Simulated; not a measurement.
# ScB2, a composed functional: a self-consistent calculation at fixed positions

Program: an electronic-structure code (development build), plane waves with its own PAW datasets. The cell matches entry 1510831 of the Crystallography Open Database, at 1.045 times its volume per atom.

## Input

Lengths are in Å, energies in eV and positions fractional. Keys for the starting density, mixing and convergence are left out.

```yaml
crystal:
  lattice:
    - [3.19636522, 0.0, 0.0]
    - [-1.59818261, 2.76813346, 0.0]
    - [0.0, 0.0, 3.5718113]
  atoms:
    - { symbol: Sc, position: [0.0, 0.0, 0.0] }
    - { symbol: B, position: [0.3333, 0.6667, 0.5] }
    - { symbol: B, position: [0.6666, 0.3333, 0.5] }
kpoints:
  mp_grid: { grid: [6, 6, 5], shift: [0.0, 0.0, 0.0] }
magnetization:
  spin_polarized: false
scf:
  occupations: { method: fermi_dirac }
  lower_state_search: "off"
hamiltonian:
  pseudopotentials: { kind: paw }
  xc: { exchange: r2scan, correlation: pbesol }
basis:
  ecutwfc: 500
```

## Result

- Free energy: -2461.2900 eV per cell, -820.4300 eV per atom (its zero depends on the PAW datasets)
- Energy extrapolated to zero smearing: -2461.2719 eV per cell
- Valence electrons: 17
- k-points at the start of the run: 39
- Spin: not polarised

Electrons near each atom are the smooth valence density's integral over a sphere (radii in Å: Sc 1.40, B 1.15). The spheres may overlap, only waves up to 11 Å⁻¹ are summed, and the values aren't ionic charges.

| Atom | Electrons |
|---|---|
| Sc 1 | 9.75 |
| B 2 | 3.12 |
| B 3 | 3.12 |

Long-wave Fourier components of the smooth valence density, as its integral over the cell times exp(-iG·r), in electrons:

| h k l | d, Å | Re | Im |
|---|---|---|---|
| 0 0 1 | 3.572 | 3.69 | 0.00 |
| 1 0 0 | 2.768 | 4.59 | 0.00 |
| 1 -1 0 | 2.768 | 4.59 | 0.00 |
| 0 1 0 | 2.768 | 4.59 | 0.00 |
| 1 0 1 | 2.188 | 5.29 | 0.00 |
| 1 0 -1 | 2.188 | 5.29 | 0.00 |
| 1 -1 1 | 2.188 | 5.29 | 0.00 |
| 1 -1 -1 | 2.188 | 5.29 | 0.00 |
| 0 1 1 | 2.188 | 5.29 | 0.00 |
| 0 1 -1 | 2.188 | 5.29 | 0.00 |
| 0 0 2 | 1.786 | 3.87 | 0.00 |
| 2 -1 0 | 1.598 | 2.87 | 0.00 |
| 1 1 0 | 1.598 | 2.87 | 0.00 |
| 1 -2 0 | 1.598 | 2.87 | 0.00 |

This state isn't known to be the ground state.
